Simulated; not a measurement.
# Os2LuSi2, PBE with spin-orbit coupling: a self-consistent calculation at fixed positions

Program: an electronic-structure code (development build), plane waves with its own PAW datasets. The cell matches entry 1538244 of the Crystallography Open Database, at 0.971 times its volume per atom.

## Input

Lengths are in Å, energies in eV and positions fractional. Keys for the starting density, mixing and convergence are left out.

```yaml
crystal:
  lattice:
    - [0.0, 4.080106, 0.0]
    - [4.080106, 0.0, 0.0]
    - [2.040053, 2.040053, -4.740696]
  atoms:
    - { symbol: Os, position: [0.75, 0.25, 0.5] }
    - { symbol: Os, position: [0.25, 0.75, 0.5] }
    - { symbol: Lu, position: [0.0, 0.0, 0.0] }
    - { symbol: Si, position: [0.375, 0.375, 0.25] }
    - { symbol: Si, position: [0.625, 0.625, 0.75] }
kpoints:
  mp_grid: { grid: [5, 5, 4], shift: [0.5, 0.5, 0.0] }
magnetization:
  noncollinear: true
  spin_orbit: true
scf:
  occupations: { method: gaussian, width: 0.029 }
hamiltonian:
  pseudopotentials: { kind: paw_fr }
  xc: pbe
basis:
  ecutwfc: 420
```

## Result

- Free energy: -38852.0504 eV per cell, -7770.4101 eV per atom (its zero depends on the PAW datasets)
- Energy extrapolated to zero smearing: -38852.0497 eV per cell
- Valence electrons: 65
- k-points at the start of the run: 33
- Spin: spinor wavefunctions, with every site's spin moment under 0.01 μB

Electrons near each atom are the smooth valence density's integral over a sphere (radii in Å: Os 1.40, Lu 1.40, Si 1.40). The spheres may overlap, only waves up to 11 Å⁻¹ are summed, and the values aren't ionic charges.

| Atom | Electrons |
|---|---|
| Os 1 | 15.27 |
| Os 2 | 15.27 |
| Lu 3 | 22.89 |
| Si 4 | 4.34 |
| Si 5 | 4.34 |

Long-wave Fourier components of the smooth valence density, as its integral over the cell times exp(-iG·r), in electrons:

| h k l | d, Å | Re | Im |
|---|---|---|---|
| 0 0 1 | 4.741 | -4.31 | 0.00 |
| 0 1 0 | 3.748 | 16.7 | 0.00 |
| 0 1 1 | 3.748 | 16.7 | 0.00 |
| 1 0 0 | 3.748 | 16.7 | 0.00 |
| 1 0 1 | 3.748 | 16.7 | 0.00 |
| 1 1 1 | 2.885 | 1.24 | 0.00 |
| 1 -1 0 | 2.885 | 1.23 | 0.00 |
| 0 1 2 | 2.499 | 16.0 | 0.00 |
| 0 1 -1 | 2.499 | 16.0 | 0.00 |
| 1 0 2 | 2.499 | 16.0 | 0.00 |
| 1 0 -1 | 2.499 | 16.0 | 0.00 |
| 1 1 0 | 2.465 | 29.3 | 0.00 |
| 1 1 2 | 2.465 | 29.3 | 0.00 |
| 1 -1 1 | 2.465 | 29.3 | 0.00 |

This state isn't known to be the ground state.
